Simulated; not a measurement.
# AgBr, r2SCAN with spin-orbit coupling: a self-consistent calculation at fixed positions

Program: an electronic-structure code (development build), plane waves with its own PAW datasets. The cell is a known structure type with other elements put in, at an estimated volume. It was generated, and needn't be a real material.

## Input

Lengths are in Å, energies in eV and positions fractional. Keys for the starting density, mixing and convergence are left out.

```yaml
crystal:
  lattice:
    - [0.0, 2.982989, 2.982989]
    - [2.982989, 0.0, 2.982989]
    - [2.982989, 2.982989, 0.0]
  atoms:
    - { symbol: Ag, position: [0.0, 0.0, 0.0] }
    - { symbol: Br, position: [0.25, 0.25, 0.25] }
kpoints:
  mp_grid: { grid: [5, 5, 5], shift: [0.0, 0.0, 0.0] }
magnetization:
  noncollinear: true
  spin_orbit: true
scf:
  occupations: { method: fermi_dirac, width: 0.0302 }
hamiltonian:
  pseudopotentials: { kind: paw_fr }
  xc: r2scan
basis:
  ecutwfc: 500
```

## Result

- Free energy: -10386.3965 eV per cell, -5193.1982 eV per atom (its zero depends on the PAW datasets)
- Energy extrapolated to zero smearing: -10386.3965 eV per cell
- Valence electrons: 26
- k-points at the start of the run: 10
- Spin: spinor wavefunctions, with every site's spin moment under 0.01 μB

Electrons near each atom are the smooth valence density's integral over a sphere (radii in Å: Ag 1.40, Br 1.40). The spheres may overlap, only waves up to 11 Å⁻¹ are summed, and the values aren't ionic charges.

| Atom | Electrons |
|---|---|
| Ag 1 | 18.08 |
| Br 2 | 6.25 |

Long-wave Fourier components of the smooth valence density, as the integral over the cell of the density times exp(-iG·r), in electrons:

| h k l | d, Å | Re | Im |
|---|---|---|---|
| 0 0 1 | 3.445 | 13.8 | -3.57 |
| 0 1 0 | 3.445 | 13.8 | -3.57 |
| 1 0 0 | 3.445 | 13.8 | -3.57 |
| 1 1 1 | 3.445 | 13.8 | 3.57 |
| 0 1 1 | 2.983 | 9.80 | 0.00 |
| 1 0 1 | 2.983 | 9.80 | 0.00 |
| 1 1 0 | 2.983 | 9.80 | 0.00 |
| 0 1 -1 | 2.109 | 10.1 | 0.00 |
| 1 0 -1 | 2.109 | 10.1 | 0.00 |
| 1 1 2 | 2.109 | 10.1 | 0.00 |
| 1 2 1 | 2.109 | 10.1 | 0.00 |
| 1 -1 0 | 2.109 | 10.1 | 0.00 |
| 2 1 1 | 2.109 | 10.1 | 0.00 |
| 0 1 2 | 1.799 | 7.20 | 0.34 |

This state isn't known to be the ground state.
